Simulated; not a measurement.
# O6NiSr2Mo, a composed functional: a self-consistent calculation at fixed positions

Program: an electronic-structure code (development build), plane waves with its own PAW datasets. The cell is disordered. It was generated, and needn't be a real material.

## Input

Lengths are in Å, energies in eV and positions fractional. Keys for the starting density, mixing and convergence are left out.

```yaml
crystal:
  lattice:
    - [4.831177, 0.36635, 0.699754]
    - [0.412922, 5.564055, 0.407026]
    - [-0.603207, 0.642638, 4.820989]
  atoms:
    - { symbol: O, position: [0.489967, 0.023479, 0.212254] }
    - { symbol: O, position: [0.736003, 0.37072, 0.484062] }
    - { symbol: O, position: [0.571163, 0.490465, 0.969207] }
    - { symbol: O, position: [0.677514, 0.246655, 0.217658] }
    - { symbol: O, position: [0.746418, 0.672315, 0.405646] }
    - { symbol: O, position: [0.344103, 0.324586, 0.887697] }
    - { symbol: Ni, position: [0.039754, 0.668873, 0.830224] }
    - { symbol: Sr, position: [0.233954, 0.459801, 0.36962] }
    - { symbol: Sr, position: [0.499995, 0.923121, 0.727789] }
    - { symbol: Mo, position: [0.951435, 0.183685, 0.872297] }
kpoints:
  mp_grid: { grid: [4, 4, 4], shift: [0.5, 0.0, 0.5] }
magnetization:
  spin_polarized: false
scf:
  occupations: { method: fermi_dirac }
  lower_state_search: "off"
hamiltonian:
  pseudopotentials: { kind: paw }
  xc:
    exchange: { pbe: { weight: 1.0, kappa: 0.535, mu: 0.1746 } }
    correlation: pbe
basis:
  ecutwfc: 420
```

## Result

- Free energy: -21126.1697 eV per cell, -2112.6170 eV per atom (its zero depends on the PAW datasets)
- Energy extrapolated to zero smearing: -21126.0477 eV per cell
- Valence electrons: 88
- k-points at the start of the run: 32
- Spin: not polarised

Electrons near each atom are the smooth valence density's integral over a sphere (radii in Å: O 0.95, Ni 1.38, Sr 1.40, Mo 1.40). The spheres may overlap, only waves up to 11 Å⁻¹ are summed, and the values aren't ionic charges.

| Atom | Electrons |
|---|---|
| O 1 | 5.47 |
| O 2 | 5.57 |
| O 3 | 5.53 |
| O 4 | 5.56 |
| O 5 | 5.45 |
| O 6 | 5.58 |
| Ni 7 | 17.42 |
| Sr 8 | 8.23 |
| Sr 9 | 8.29 |
| Mo 10 | 12.48 |

Long-wave Fourier components of the smooth valence density, as its integral over the cell times exp(-iG·r), in electrons:

| h k l | d, Å | Re | Im |
|---|---|---|---|
| 0 1 0 | 5.423 | -12.6 | -4.76 |
| 1 0 0 | 4.834 | 3.50 | 5.11 |
| 0 0 1 | 4.809 | 11.3 | 14.3 |
| 0 1 1 | 3.996 | -7.16 | -3.54 |
| 1 1 0 | 3.923 | -4.18 | 9.96 |
| 1 0 -1 | 3.412 | -0.63 | -21.7 |
| 1 0 1 | 3.407 | 12.1 | 11.5 |
| 1 -1 0 | 3.359 | -11.6 | -5.53 |
| 0 1 -1 | 3.299 | 10.7 | -2.66 |
| 1 1 1 | 3.267 | 2.74 | 5.29 |
| 1 -1 -1 | 2.922 | -0.24 | 1.42 |
| 1 1 -1 | 2.855 | 8.59 | 6.25 |
| 0 2 0 | 2.711 | -6.51 | -7.55 |
| 1 -1 1 | 2.611 | 2.16 | -3.40 |

This state isn't known to be the ground state.
